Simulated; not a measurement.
# Sc2Ge4, LDA: a self-consistent calculation at fixed positions

Program: an electronic-structure code (development build), plane waves with its own PAW datasets. The cell is a known structure type with other elements put in, at an estimated volume. It was generated, and needn't be a real material.

## Input

Lengths are in Å, energies in eV and positions fractional. Keys for the starting density, mixing and convergence are left out.

```yaml
crystal:
  lattice:
    - [3.84282, 0.0, 0.0]
    - [1.92141, -7.555914, 0.0]
    - [0.0, 0.0, -3.806964]
  atoms:
    - { symbol: Sc, position: [0.106, 0.788, 0.75] }
    - { symbol: Sc, position: [0.894, 0.212, 0.25] }
    - { symbol: Ge, position: [0.75, 0.5, 0.75] }
    - { symbol: Ge, position: [0.25, 0.5, 0.25] }
    - { symbol: Ge, position: [0.441, 0.118, 0.75] }
    - { symbol: Ge, position: [0.559, 0.882, 0.25] }
kpoints:
  mp_grid: { grid: [5, 3, 5], shift: [0.5, 0.0, 0.5] }
magnetization:
  spin_polarized: false
scf:
  occupations: { method: fermi_dirac }
  lower_state_search: "off"
hamiltonian:
  pseudopotentials: { kind: paw }
  xc: lda
basis:
  ecutwfc: 420
```

## Result

- Free energy: -21044.8625 eV per cell, -3507.4771 eV per atom (its zero depends on the PAW datasets)
- Energy extrapolated to zero smearing: -21044.8208 eV per cell
- Valence electrons: 78
- k-points at the start of the run: 24
- Spin: not polarised

Electrons near each atom are the smooth valence density's integral over a sphere (radii in Å: Sc 1.40, Ge 1.40). The spheres may overlap, only waves up to 11 Å⁻¹ are summed, and the values aren't ionic charges.

| Atom | Electrons |
|---|---|
| Sc 1 | 9.65 |
| Sc 2 | 9.65 |
| Ge 3 | 12.99 |
| Ge 4 | 12.99 |
| Ge 5 | 13.04 |
| Ge 6 | 13.04 |

Long-wave Fourier components of the smooth valence density, as its integral over the cell times exp(-iG·r), in electrons:

| h k l | d, Å | Re | Im |
|---|---|---|---|
| 0 1 0 | 7.556 | -2.18 | 0.00 |
| 0 2 0 | 3.778 | 10.2 | 0.00 |
| 1 0 0 | 3.724 | -8.40 | 0.00 |
| 1 1 0 | 3.724 | -8.40 | 0.00 |
| 0 1 1 | 3.400 | 0.45 | 0.00 |
| 0 1 -1 | 3.400 | -0.45 | 0.00 |
| 1 2 0 | 3.055 | -14.0 | 0.00 |
| 1 -1 0 | 3.055 | -14.0 | 0.00 |
| 0 2 1 | 2.682 | 12.9 | 0.00 |
| 0 2 -1 | 2.682 | -12.9 | 0.00 |
| 1 0 1 | 2.662 | -4.52 | 0.00 |
| 1 0 -1 | 2.662 | 4.52 | 0.00 |
| 1 1 1 | 2.662 | 4.52 | 0.00 |
| 1 1 -1 | 2.662 | -4.52 | 0.00 |

This state isn't known to be the ground state.
